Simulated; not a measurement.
# RbF, a composed functional: a self-consistent calculation at fixed positions

Program: an electronic-structure code (development build), plane waves with its own PAW datasets. The cell is strained, with displaced atoms. It was generated, and needn't be a real material.

## Input

Lengths are in Å, energies in eV and positions fractional. Keys for the starting density, mixing and convergence are left out.

```yaml
crystal:
  lattice:
    - [-0.022879, 2.796574, 2.831432]
    - [2.810072, -0.021952, 2.830506]
    - [2.838247, 2.823823, -0.050127]
  atoms:
    - { symbol: Rb, position: [0.967988, 0.997447, 0.033268] }
    - { symbol: F, position: [0.482914, 0.50133, 0.519482] }
kpoints:
  mp_grid: { grid: [6, 6, 5], shift: [0.5, 0.0, 0.5] }
magnetization:
  spin_polarized: false
scf:
  occupations: { method: fermi_dirac }
  lower_state_search: "off"
hamiltonian:
  pseudopotentials: { kind: paw }
  xc: { exchange: rpbe, correlation: lyp }
basis:
  ecutwfc: 420
```

## Result

- Free energy: -4087.7302 eV per cell, -2043.8651 eV per atom (its zero depends on the PAW datasets)
- Energy extrapolated to zero smearing: -4087.7302 eV per cell
- Valence electrons: 16
- k-points at the start of the run: 90
- Spin: not polarised

Electrons near each atom are the smooth valence density's integral over a sphere (radii in Å: Rb 1.40, F 0.96). The spheres may overlap, only waves up to 11 Å⁻¹ are summed, and the values aren't ionic charges.

| Atom | Electrons |
|---|---|
| Rb 1 | 7.48 |
| F 2 | 6.69 |

Long-wave Fourier components of the smooth valence density, as the integral over the cell of the density times exp(-iG·r), in electrons:

| h k l | d, Å | Re | Im |
|---|---|---|---|
| 0 0 1 | 3.317 | -1.23 | -0.26 |
| 1 0 0 | 3.275 | -1.26 | 0.30 |
| 0 1 0 | 3.274 | -1.20 | 0.12 |
| 1 1 1 | 3.240 | -1.22 | 0.17 |
| 1 1 0 | 2.855 | 9.27 | 1.39 |
| 0 1 1 | 2.835 | 9.21 | -1.45 |
| 1 0 1 | 2.821 | 9.28 | -0.11 |
| 1 0 -1 | 2.030 | 5.70 | 1.68 |
| 0 1 -1 | 2.024 | 5.86 | 0.88 |
| 1 1 2 | 2.001 | 5.74 | -0.94 |
| 1 -1 0 | 1.998 | 5.74 | 0.79 |
| 1 2 1 | 1.994 | 5.77 | -0.08 |
| 2 1 1 | 1.990 | 5.70 | 0.70 |
| 1 1 -1 | 1.736 | -2.24 | -0.28 |

This state isn't known to be the ground state.
